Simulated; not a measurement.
# TbTl, PBE0: a self-consistent calculation at fixed positions

Program: an electronic-structure code (development build), plane waves with its own PAW datasets. The cell is a known structure type with other elements put in, at an estimated volume. It was generated, and needn't be a real material.

## Input

Lengths are in Å, energies in eV and positions fractional. Keys for the starting density, mixing and convergence are left out.

```yaml
crystal:
  lattice:
    - [0.0, 3.10066, 3.10066]
    - [3.10066, 0.0, 3.10066]
    - [3.10066, 3.10066, 0.0]
  atoms:
    - { symbol: Tb, position: [0.0, 0.0, 0.0] }
    - { symbol: Tl, position: [0.5, 0.5, 0.5] }
kpoints:
  mp_grid: { grid: [3, 3, 3], shift: [0, 0, 0] }
magnetization:
  spin_polarized: false
scf:
  occupations: { method: fermi_dirac }
hamiltonian:
  pseudopotentials: { kind: paw }
  xc: pbe0
basis:
  ecutwfc: 420
```

## Result

The hybrid ran on the mesh above. Its free energy and density were then corrected to a 5×5×5 mesh, by adding the change that a PBE run showed between the two meshes.

- Free energy: -21381.3241 eV per cell, -10690.6620 eV per atom (its zero depends on the PAW datasets)
- Valence electrons: 32
- Spin: not polarised

Electrons near each atom are the smooth valence density's integral over a sphere (radii in Å: Tb 1.40, Tl 1.40). The spheres may overlap, only waves up to 11 Å⁻¹ are summed, and the values aren't ionic charges.

| Atom | Electrons |
|---|---|
| Tb 1 | 16.65 |
| Tl 2 | 11.49 |

Long-wave Fourier components of the smooth valence density, as its integral over the cell times exp(-iG·r), in electrons:

| h k l | d, Å | Re | Im |
|---|---|---|---|
| 0 0 1 | 3.580 | 4.76 | 0.00 |
| 0 1 0 | 3.580 | 4.70 | 0.00 |
| 1 0 0 | 3.580 | 4.70 | 0.00 |
| 1 1 1 | 3.580 | 4.70 | 0.00 |
| 0 1 1 | 3.101 | 18.8 | 0.00 |
| 1 0 1 | 3.101 | 18.9 | 0.00 |
| 1 1 0 | 3.101 | 18.8 | 0.00 |
| 1 2 1 | 2.192 | 13.0 | 0.00 |
| 2 1 1 | 2.192 | 13.1 | 0.00 |
| 0 1 -1 | 2.192 | 13.0 | 0.00 |
| 1 0 -1 | 2.192 | 12.9 | 0.00 |
| 1 1 2 | 2.192 | 13.0 | 0.00 |
| 1 -1 0 | 2.192 | 13.1 | 0.00 |
| 0 1 2 | 1.870 | 3.71 | 0.00 |

A later search on this cell and these settings reached a lower state, so the state above isn't the ground state.
